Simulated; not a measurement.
# ErIn8Fe4, a composed functional: a self-consistent calculation at fixed positions

Program: an electronic-structure code (development build), plane waves with its own PAW datasets. The cell is a known structure type with other elements put in, at an estimated volume. It was generated, and needn't be a real material.

## Input

Lengths are in Å, energies in eV and positions fractional. Keys for the starting density, mixing and convergence are left out.

```yaml
crystal:
  lattice:
    - [0.0, 0.0, 5.738584]
    - [4.963481, -4.963481, 2.869292]
    - [4.963481, 4.963481, -2.869292]
  atoms:
    - { symbol: Er, position: [0.0, 0.0, 0.0] }
    - { symbol: In, position: [0.5, 0.7807, 0.7807] }
    - { symbol: In, position: [0.2807, 0.2193, 0.7807] }
    - { symbol: In, position: [0.5, 0.2193, 0.2193] }
    - { symbol: In, position: [0.7193, 0.7807, 0.2193] }
    - { symbol: In, position: [0.0, 0.34049, 0.34049] }
    - { symbol: In, position: [0.34049, 0.65951, 0.34049] }
    - { symbol: In, position: [0.0, 0.65951, 0.65951] }
    - { symbol: In, position: [0.65951, 0.34049, 0.65951] }
    - { symbol: Fe, position: [0.5, 0.0, 0.5] }
    - { symbol: Fe, position: [0.5, 0.5, 0.0] }
    - { symbol: Fe, position: [0.0, 0.0, 0.5] }
    - { symbol: Fe, position: [0.0, 0.5, 0.0] }
kpoints:
  mp_grid: { grid: [4, 3, 3], shift: [0.5, 0.5, 0.5] }
magnetization:
  spin_polarized: false
scf:
  occupations: { method: fermi_dirac }
  lower_state_search: "off"
hamiltonian:
  pseudopotentials: { kind: paw }
  xc: { exchange: { rpw86: 0.64, rpbe: 0.36 }, correlation: pbe }
basis:
  ecutwfc: 420
```

## Result

- Free energy: -75177.3162 eV per cell, -5782.8705 eV per atom (its zero depends on the PAW datasets)
- Energy extrapolated to zero smearing: -75176.6860 eV per cell
- Valence electrons: 190
- k-points at the start of the run: 12
- Spin: not polarised

Electrons near each atom are the smooth valence density's integral over a sphere (radii in Å: Er 1.40, In 1.40, Fe 1.40). The spheres may overlap, only waves up to 11 Å⁻¹ are summed, and the values aren't ionic charges.

| Atom | Electrons |
|---|---|
| Er 1 | 19.89 |
| In 2 | 11.49 |
| In 3 | 11.49 |
| In 4 | 11.49 |
| In 5 | 11.49 |
| In 6 | 11.42 |
| In 7 | 11.43 |
| In 8 | 11.42 |
| In 9 | 11.43 |
| Fe 10 | 15.30 |
| Fe 11 | 15.30 |
| Fe 12 | 15.30 |
| Fe 13 | 15.30 |

Long-wave Fourier components of the smooth valence density, as its integral over the cell times exp(-iG·r), in electrons:

| h k l | d, Å | Re | Im |
|---|---|---|---|
| 0 0 1 | 7.019 | 3.95 | 0.00 |
| 0 1 0 | 7.019 | 3.95 | 0.00 |
| 1 0 0 | 4.968 | 3.25 | 0.00 |
| 1 0 -1 | 4.968 | 3.25 | 0.00 |
| 1 1 0 | 4.968 | 3.25 | 0.00 |
| 1 1 -1 | 4.968 | 3.25 | 0.00 |
| 0 1 1 | 4.963 | -24.3 | 0.00 |
| 0 1 -1 | 4.963 | -24.3 | 0.00 |
| 1 0 1 | 3.511 | 12.1 | 0.00 |
| 1 0 -2 | 3.511 | 12.1 | 0.00 |
| 1 1 1 | 3.511 | 12.1 | 0.00 |
| 1 1 -2 | 3.511 | 12.1 | 0.00 |
| 1 2 0 | 3.511 | 12.1 | 0.00 |
| 1 2 -1 | 3.511 | 12.1 | 0.00 |

This state isn't known to be the ground state.
